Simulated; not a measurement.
# Ba3In4O5, r2SCAN: a self-consistent calculation at fixed positions

Program: an electronic-structure code (development build), plane waves with its own PAW datasets. The cell is a known structure type with other elements put in, then strained and with its atoms displaced. It was generated, and needn't be a real material.

## Input

Lengths are in Å, energies in eV and positions fractional. Keys for the starting density, mixing and convergence are left out.

```yaml
crystal:
  lattice:
    - [0.031588, 4.227558, 0.003583]
    - [4.178891, 0.031588, -0.053012]
    - [2.261231, 2.119031, -11.821304]
  atoms:
    - { symbol: Ba, position: [0.522778, 0.514031, 0.979799] }
    - { symbol: Ba, position: [0.344114, 0.325416, 0.326577] }
    - { symbol: Ba, position: [0.697521, 0.682481, 0.674417] }
    - { symbol: In, position: [0.116592, 0.079912, 0.844845] }
    - { symbol: In, position: [0.892503, 0.869924, 0.171335] }
    - { symbol: In, position: [0.178753, 0.19157, 0.601684] }
    - { symbol: In, position: [0.807178, 0.782085, 0.414434] }
    - { symbol: O, position: [0.589469, 0.129913, 0.810893] }
    - { symbol: O, position: [0.089144, 0.587135, 0.810707] }
    - { symbol: O, position: [0.424498, 0.87992, 0.192096] }
    - { symbol: O, position: [0.920516, 0.374761, 0.192629] }
    - { symbol: O, position: [0.985445, 0.027931, 0.995533] }
kpoints:
  mp_grid: { grid: [4, 5, 2], shift: [0.0, 0.0, 0.0] }
magnetization:
  spin_polarized: false
scf:
  occupations: { method: gaussian, width: 0.1239 }
  lower_state_search: "off"
hamiltonian:
  pseudopotentials: { kind: paw }
  xc: r2scan
basis:
  ecutwfc: 500
```

## Result

- Free energy: -43186.8866 eV per cell, -3598.9072 eV per atom (its zero depends on the PAW datasets)
- Energy extrapolated to zero smearing: -43186.8817 eV per cell
- Valence electrons: 112
- k-points at the start of the run: 22
- Spin: not polarised

Electrons near each atom are the smooth valence density's integral over a sphere (radii in Å: Ba 1.40, In 1.40, O 0.95). The spheres may overlap, only waves up to 11 Å⁻¹ are summed, and the values aren't ionic charges.

| Atom | Electrons |
|---|---|
| Ba 1 | 7.36 |
| Ba 2 | 7.54 |
| Ba 3 | 7.59 |
| In 4 | 12.35 |
| In 5 | 11.92 |
| In 6 | 11.60 |
| In 7 | 11.58 |
| O 8 | 5.75 |
| O 9 | 5.74 |
| O 10 | 5.74 |
| O 11 | 5.72 |
| O 12 | 5.86 |

Long-wave Fourier components of the smooth valence density, as its integral over the cell times exp(-iG·r), in electrons:

| h k l | d, Å | Re | Im |
|---|---|---|---|
| 0 0 1 | 11.794 | 7.30 | 1.65 |
| 0 0 2 | 5.897 | -14.1 | 2.66 |
| 1 0 0 | 4.162 | 16.8 | 1.94 |
| 1 0 1 | 4.159 | 14.7 | 0.27 |
| 0 1 1 | 4.132 | 17.0 | -0.14 |
| 0 1 0 | 4.095 | 14.3 | 1.17 |
| 0 0 3 | 3.931 | -13.3 | 5.05 |
| 0 1 2 | 3.729 | 0.36 | -1.11 |
| 1 0 -1 | 3.726 | -7.73 | -1.13 |
| 1 0 2 | 3.720 | 1.25 | -0.90 |
| 0 1 -1 | 3.650 | -6.64 | -2.02 |
| 0 1 3 | 3.168 | 3.03 | -1.26 |
| 1 0 -2 | 3.151 | -1.09 | 3.15 |
| 1 0 3 | 3.145 | 2.88 | 0.59 |

This state isn't known to be the ground state.
